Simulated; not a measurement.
# H6Ca2Ni2, r2SCAN: a self-consistent calculation at fixed positions

Program: an electronic-structure code (development build), plane waves with its own PAW datasets. The cell is a slab in vacuum. It was generated, and needn't be a real material.

## Input

Lengths are in Å, energies in eV and positions fractional. Keys for the starting density, mixing and convergence are left out.

```yaml
crystal:
  lattice:
    - [3.601759, 0.0, 0.0]
    - [-0.084783, -3.577368, 0.0]
    - [0.0, 0.0, 16.832875]
  atoms:
    - { symbol: H, position: [0.517744, 0.020666, 0.149686] }
    - { symbol: H, position: [0.514622, 0.034937, 0.369461] }
    - { symbol: H, position: [0.988629, 0.995458, 0.057225] }
    - { symbol: H, position: [0.973283, 0.982342, 0.259678] }
    - { symbol: H, position: [0.993954, 0.514486, 0.156706] }
    - { symbol: H, position: [0.062934, 0.528382, 0.375639] }
    - { symbol: Ca, position: [0.530612, 0.500378, 0.054776] }
    - { symbol: Ca, position: [0.553992, 0.551737, 0.270736] }
    - { symbol: Ni, position: [0.981269, 0.009624, 0.155687] }
    - { symbol: Ni, position: [0.050585, 0.036683, 0.37072] }
kpoints:
  mp_grid: { grid: [5, 5, 1], shift: [0.5, 0.5, 0.0] }
magnetization:
  spin_polarized: false
scf:
  occupations: { method: fermi_dirac }
  lower_state_search: "off"
hamiltonian:
  pseudopotentials: { kind: paw }
  xc: r2scan
basis:
  ecutwfc: 500
```

## Result

- Free energy: -15432.2054 eV per cell, -1543.2205 eV per atom (its zero depends on the PAW datasets)
- Energy extrapolated to zero smearing: -15432.1585 eV per cell
- Valence electrons: 62
- k-points at the start of the run: 13
- Spin: not polarised

Electrons near each atom are the smooth valence density's integral over a sphere (radii in Å: H 0.66, Ca 1.40, Ni 1.38). The spheres may overlap, only waves up to 11 Å⁻¹ are summed, and the values aren't ionic charges.

| Atom | Electrons |
|---|---|
| H 1 | 0.68 |
| H 2 | 0.67 |
| H 3 | 0.67 |
| H 4 | 0.68 |
| H 5 | 0.67 |
| H 6 | 0.66 |
| Ca 7 | 8.42 |
| Ca 8 | 8.48 |
| Ni 9 | 17.99 |
| Ni 10 | 17.54 |

Long-wave Fourier components of the smooth valence density, as its integral over the cell times exp(-iG·r), in electrons:

| h k l | d, Å | Re | Im |
|---|---|---|---|
| 0 0 1 | 16.833 | 6.15 | -45.0 |
| 0 0 2 | 8.416 | -10.2 | -2.59 |
| 0 0 3 | 5.611 | 3.69 | -15.2 |
| 0 0 4 | 4.208 | -21.2 | -1.50 |
| 1 0 0 | 3.601 | 17.9 | 0.62 |
| 0 1 0 | 3.577 | 18.2 | -2.11 |
| 1 0 1 | 3.521 | -4.87 | -9.83 |
| 1 0 -1 | 3.521 | -6.34 | 20.3 |
| 0 1 1 | 3.499 | -6.91 | -13.8 |
| 0 1 -1 | 3.499 | -4.74 | 16.9 |
| 0 0 5 | 3.367 | 7.10 | 15.8 |
| 1 0 2 | 3.311 | 1.35 | 0.62 |
| 1 0 -2 | 3.311 | -11.9 | -3.78 |
| 0 1 2 | 3.292 | -3.41 | 1.14 |

This state isn't known to be the ground state.
